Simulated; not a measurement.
# Ta4N2, r2SCAN with spin-orbit coupling: a self-consistent calculation at fixed positions

Program: an electronic-structure code (development build), plane waves with its own PAW datasets. The cell is a known structure type with other elements put in, at an estimated volume. It was generated, and needn't be a real material.

## Input

Lengths are in Å, energies in eV and positions fractional. Keys for the starting density, mixing and convergence are left out.

```yaml
crystal:
  lattice:
    - [0.0, 0.0, 4.749482]
    - [3.029842, -3.029842, 2.374741]
    - [3.029842, 3.029842, -2.374741]
  atoms:
    - { symbol: Ta, position: [0.658, 0.5, 0.816] }
    - { symbol: Ta, position: [0.158, 0.184, 0.5] }
    - { symbol: Ta, position: [0.342, 0.5, 0.184] }
    - { symbol: Ta, position: [0.842, 0.816, 0.5] }
    - { symbol: "N", position: [0.25, 0.0, 0.0] }
    - { symbol: "N", position: [0.75, 0.0, 0.0] }
kpoints:
  mp_grid: { grid: [5, 4, 4], shift: [0.0, 0.5, 0.5] }
magnetization:
  noncollinear: true
  spin_orbit: true
scf:
  occupations: { method: fermi_dirac }
hamiltonian:
  pseudopotentials: { kind: paw_fr }
  xc: r2scan
basis:
  ecutwfc: 500
```

## Result

- Free energy: -40449.7229 eV per cell, -6741.6205 eV per atom (its zero depends on the PAW datasets)
- Energy extrapolated to zero smearing: -40449.6552 eV per cell
- Valence electrons: 62
- k-points at the start of the run: 26
- Spin: spinor wavefunctions, with every site's spin moment under 0.01 μB

Electrons near each atom are the smooth valence density's integral over a sphere (radii in Å: Ta 1.40, N 1.02). The spheres may overlap, only waves up to 11 Å⁻¹ are summed, and the values aren't ionic charges.

| Atom | Electrons |
|---|---|
| Ta 1 | 11.18 |
| Ta 2 | 11.18 |
| Ta 3 | 11.18 |
| Ta 4 | 11.18 |
| N 5 | 4.63 |
| N 6 | 4.63 |

Long-wave Fourier components of the smooth valence density, as its integral over the cell times exp(-iG·r), in electrons:

| h k l | d, Å | Re | Im |
|---|---|---|---|
| 0 0 1 | 4.285 | -2.82 | 0.00 |
| 0 1 0 | 4.285 | -2.82 | 0.00 |
| 0 1 -1 | 3.030 | -3.88 | 0.00 |
| 0 1 1 | 3.030 | -3.88 | 0.00 |
| 2 1 -1 | 2.375 | 13.4 | 0.00 |
| 1 1 -2 | 2.354 | -14.1 | 0.00 |
| 1 0 1 | 2.354 | -14.1 | 0.00 |
| 1 0 -2 | 2.354 | 14.1 | 0.00 |
| 1 2 -1 | 2.354 | 14.1 | 0.00 |
| 1 -1 0 | 2.354 | 14.1 | 0.00 |
| 1 -1 -1 | 2.354 | -14.1 | 0.00 |
| 1 1 1 | 2.354 | 14.1 | 0.00 |
| 1 2 0 | 2.354 | -14.1 | 0.00 |
| 0 0 2 | 2.142 | 7.68 | 0.00 |

This state isn't known to be the ground state.
